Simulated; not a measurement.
# LaBAl2Ir2, PBE +U with spin-orbit coupling: a self-consistent calculation at fixed positions

Program: an electronic-structure code (development build), plane waves with its own PAW datasets. The cell is a known structure type with other elements put in, then strained and with its atoms displaced. It was generated, and needn't be a real material.

## Input

Lengths are in Å, energies in eV and positions fractional. Keys for the starting density, mixing and convergence are left out.

```yaml
crystal:
  lattice:
    - [4.266613, -0.00583, -0.025303]
    - [-0.00583, 4.162015, -0.021584]
    - [-0.034021, -0.029021, 5.780174]
  atoms:
    - { symbol: La, position: [0.01806, 0.013766, 0.501753] }
    - { symbol: B, position: [0.021398, 0.979174, 0.035127] }
    - { symbol: Al, position: [0.540166, 0.460399, 0.237282] }
    - { symbol: Al, position: [0.490329, 0.500512, 0.756729] }
    - { symbol: Ir, position: [0.980479, 0.469992, 0.991418], spin: 1, spin_axis: [-0.00589, -0.00502, 0.99997] }
    - { symbol: Ir, position: [0.444588, 0.992745, 0.969468], spin: 1, spin_axis: [-0.00589, -0.00502, 0.99997] }
kpoints:
  mp_grid: { grid: [4, 4, 3], shift: [0.0, 0.0, 0.5] }
magnetization:
  noncollinear: true
  spin_orbit: true
scf:
  occupations: { method: fermi_dirac }
hamiltonian:
  pseudopotentials: { kind: paw_fr }
  xc: pbe
  hubbard:
    projectors: all-electron-ortho-atomic
    sites: [{ species: Ir, l: d, u_eff: 3.46 }]
basis:
  ecutwfc: 420
```

## Result

- Free energy: -31418.0841 eV per cell, -5236.3474 eV per atom (its zero depends on the PAW datasets)
- Energy extrapolated to zero smearing: -31418.0259 eV per cell
- Valence electrons: 54
- k-points at the start of the run: 48
- Spin: spinor wavefunctions
- Total spin moment of the cell: about (-0.5, -0.1, 0.1) μB

Electrons near each atom are the smooth valence density's integral over a sphere (radii in Å: La 1.40, B 1.15, Al 1.40, Ir 1.40). The spheres may overlap, only waves up to 11 Å⁻¹ are summed, and the values aren't ionic charges. The spin moments are the program's own, under a smooth weight round each atom that overlaps its neighbours', so an atom can show some of a neighbour's spin and they needn't add up to the total.

| Atom | Electrons | Spin moment (x, y, z), μB |
|---|---|---|
| La 1 | 8.23 | -0.01, 0.00, 0.01 |
| B 2 | 3.42 | -0.04, -0.01, 0.01 |
| Al 3 | 2.39 | -0.01, 0.00, 0.00 |
| Al 4 | 2.60 | -0.01, 0.00, 0.00 |
| Ir 5 | 16.42 | -0.19, -0.05, 0.05 |
| Ir 6 | 16.52 | -0.16, -0.05, 0.04 |

Eigenvalues of the Hubbard occupation matrices (spin and orbital together):

- Ir 5 5d: 0.62 0.74 0.76 0.80 0.84 0.85 0.85 0.86 0.89 0.90
- Ir 6 5d: 0.62 0.76 0.77 0.78 0.83 0.84 0.86 0.86 0.89 0.90

Long-wave Fourier components of the smooth valence density, as its integral over the cell times exp(-iG·r), in electrons:

| h k l | d, Å | Re | Im |
|---|---|---|---|
| 0 0 1 | 5.780 | 23.4 | 3.17 |
| 1 0 0 | 4.266 | 6.36 | -3.60 |
| 0 1 0 | 4.162 | 5.82 | -2.45 |
| 1 0 -1 | 3.452 | -3.55 | -0.25 |
| 1 0 1 | 3.413 | -1.71 | -3.82 |
| 0 1 -1 | 3.394 | -3.22 | -2.21 |
| 0 1 1 | 3.361 | -3.46 | 0.24 |
| 1 -1 0 | 2.983 | -13.4 | -3.11 |
| 1 1 0 | 2.975 | -12.5 | -7.73 |
| 0 0 2 | 2.890 | 22.3 | 3.97 |
| 1 1 -1 | 2.662 | -19.1 | -3.31 |
| 1 -1 -1 | 2.652 | -19.2 | -0.08 |
| 1 -1 1 | 2.650 | -18.7 | -4.47 |
| 1 1 1 | 2.628 | -17.2 | -7.55 |

This state isn't known to be the ground state.
